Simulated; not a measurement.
# O8Re2Fe2P2, a composed functional: a self-consistent calculation at fixed positions

Program: an electronic-structure code (development build), plane waves with its own PAW datasets. The cell is a known structure type with other elements put in, then strained and with its atoms displaced. It was generated, and needn't be a real material.

## Input

Lengths are in Å, energies in eV and positions fractional. Keys for the starting density, mixing and convergence are left out.

```yaml
crystal:
  lattice:
    - [2.830864, 4.14675, 0.002726]
    - [2.649575, -4.025481, -0.052586]
    - [0.055594, -0.041256, -6.122266]
  atoms:
    - { symbol: O, position: [0.671654, 0.748083, 0.730357] }
    - { symbol: O, position: [0.301399, 0.226936, 0.251602] }
    - { symbol: O, position: [0.752148, 0.691391, 0.240423] }
    - { symbol: O, position: [0.260827, 0.316558, 0.753244] }
    - { symbol: Re, position: [0.661678, 0.335872, 0.754999] }
    - { symbol: Re, position: [0.332346, 0.691531, 0.244468] }
    - { symbol: Fe, position: [0.001667, 0.002081, 0.007702] }
    - { symbol: Fe, position: [0.00656, 0.996312, 0.499614] }
    - { symbol: P, position: [0.360494, 0.63808, 0.732011] }
    - { symbol: P, position: [0.657897, 0.364706, 0.252647] }
    - { symbol: O, position: [0.238646, 0.760043, 0.952084] }
    - { symbol: O, position: [0.757112, 0.241941, 0.459344] }
    - { symbol: O, position: [0.759895, 0.242444, 0.042967] }
    - { symbol: O, position: [0.248437, 0.751994, 0.543434] }
kpoints:
  mp_grid: { grid: [4, 4, 3], shift: [0.0, 0.0, 0.5] }
magnetization:
  spin_polarized: false
scf:
  occupations: { method: gaussian, width: 0.0317 }
  lower_state_search: "off"
hamiltonian:
  pseudopotentials: { kind: paw }
  xc: { exchange: pbe, correlation: pbe }
basis:
  ecutwfc: 420
```

## Result

- Free energy: -36729.1559 eV per cell, -2623.5111 eV per atom (its zero depends on the PAW datasets)
- Energy extrapolated to zero smearing: -36729.1514 eV per cell
- Valence electrons: 120
- k-points at the start of the run: 26
- Spin: not polarised

Electrons near each atom are the smooth valence density's integral over a sphere (radii in Å: O 0.95, Re 1.40, Fe 1.40, P 1.39). The spheres may overlap, only waves up to 11 Å⁻¹ are summed, and the values aren't ionic charges.

| Atom | Electrons |
|---|---|
| O 1 | 6.08 |
| O 2 | 5.81 |
| O 3 | 6.02 |
| O 4 | 6.09 |
| Re 5 | 14.32 |
| Re 6 | 14.10 |
| Fe 7 | 15.87 |
| Fe 8 | 15.78 |
| P 9 | 10.83 |
| P 10 | 9.56 |
| O 11 | 5.89 |
| O 12 | 5.96 |
| O 13 | 5.96 |
| O 14 | 6.09 |

Long-wave Fourier components of the smooth valence density, as its integral over the cell times exp(-iG·r), in electrons:

| h k l | d, Å | Re | Im |
|---|---|---|---|
| 0 0 1 | 6.121 | -0.01 | -0.55 |
| 1 0 0 | 4.644 | 8.69 | -1.11 |
| 0 1 0 | 4.457 | 11.1 | 1.19 |
| 1 -1 0 | 4.083 | 11.7 | -1.83 |
| 1 0 1 | 3.714 | -6.68 | -2.10 |
| 1 0 -1 | 3.686 | 7.66 | 2.62 |
| 0 1 1 | 3.643 | 8.10 | -4.08 |
| 0 1 -1 | 3.564 | -8.07 | 2.13 |
| 1 -1 -1 | 3.419 | -4.88 | -1.19 |
| 1 -1 1 | 3.375 | 4.12 | 0.85 |
| 0 0 2 | 3.061 | 0.55 | -2.71 |
| 1 1 0 | 2.738 | 40.1 | -2.41 |
| 1 0 2 | 2.565 | 33.8 | -0.22 |
| 0 1 2 | 2.550 | 33.5 | -1.26 |

This state isn't known to be the ground state.
